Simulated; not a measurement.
# F6TiIn2K, r2SCAN: a self-consistent calculation at fixed positions

Program: an electronic-structure code (development build), plane waves with its own PAW datasets. The cell is a known structure type with other elements put in, at an estimated volume. It was generated, and needn't be a real material.

## Input

Lengths are in Å, energies in eV and positions fractional. Keys for the starting density, mixing and convergence are left out.

```yaml
crystal:
  lattice:
    - [0.0, 4.211882, 4.211882]
    - [4.211882, 0.0, 4.211882]
    - [4.211882, 4.211882, 0.0]
  atoms:
    - { symbol: F, position: [0.7807, 0.2193, 0.2193] }
    - { symbol: F, position: [0.2193, 0.7807, 0.2193] }
    - { symbol: F, position: [0.2193, 0.7807, 0.7807] }
    - { symbol: F, position: [0.7807, 0.2193, 0.7807] }
    - { symbol: F, position: [0.2193, 0.2193, 0.7807] }
    - { symbol: F, position: [0.7807, 0.7807, 0.2193] }
    - { symbol: Ti, position: [0.0, 0.0, 0.0] }
    - { symbol: In, position: [0.25, 0.25, 0.25] }
    - { symbol: In, position: [0.75, 0.75, 0.75] }
    - { symbol: K, position: [0.5, 0.5, 0.5] }
kpoints:
  mp_grid: { grid: [4, 4, 4], shift: [0.0, 0.0, 0.0] }
magnetization:
  spin_polarized: false
scf:
  occupations: { method: fermi_dirac, width: 0.0492 }
  lower_state_search: "off"
hamiltonian:
  pseudopotentials: { kind: paw }
  xc: r2scan
basis:
  ecutwfc: 500
```

## Result

- Free energy: -20137.6008 eV per cell, -2013.7601 eV per atom (its zero depends on the PAW datasets)
- Energy extrapolated to zero smearing: -20137.5556 eV per cell
- Valence electrons: 89
- k-points at the start of the run: 8
- Spin: not polarised

Electrons near each atom are the smooth valence density's integral over a sphere (radii in Å: F 0.96, Ti 1.40, In 1.40, K 1.40). The spheres may overlap, only waves up to 11 Å⁻¹ are summed, and the values aren't ionic charges.

| Atom | Electrons |
|---|---|
| F 1 | 6.79 |
| F 2 | 6.79 |
| F 3 | 6.79 |
| F 4 | 6.79 |
| F 5 | 6.79 |
| F 6 | 6.79 |
| Ti 7 | 12.89 |
| In 8 | 11.24 |
| In 9 | 11.24 |
| K 10 | 8.06 |

Long-wave Fourier components of the smooth valence density, as its integral over the cell times exp(-iG·r), in electrons:

| h k l | d, Å | Re | Im |
|---|---|---|---|
| 0 0 1 | 4.864 | 9.86 | 0.00 |
| 0 1 0 | 4.864 | 9.86 | 0.00 |
| 1 0 0 | 4.864 | 9.86 | 0.00 |
| 1 1 1 | 4.864 | 9.86 | 0.00 |
| 0 1 1 | 4.212 | 9.75 | 0.00 |
| 1 0 1 | 4.212 | 9.75 | 0.00 |
| 1 1 0 | 4.212 | 9.75 | 0.00 |
| 0 1 -1 | 2.978 | 17.9 | 0.00 |
| 1 0 -1 | 2.978 | 17.9 | 0.00 |
| 1 1 2 | 2.978 | 17.9 | 0.00 |
| 1 2 1 | 2.978 | 17.9 | 0.00 |
| 1 -1 0 | 2.978 | 17.9 | 0.00 |
| 2 1 1 | 2.978 | 17.9 | 0.00 |
| 0 1 2 | 2.540 | 0.36 | 0.00 |

This state isn't known to be the ground state.
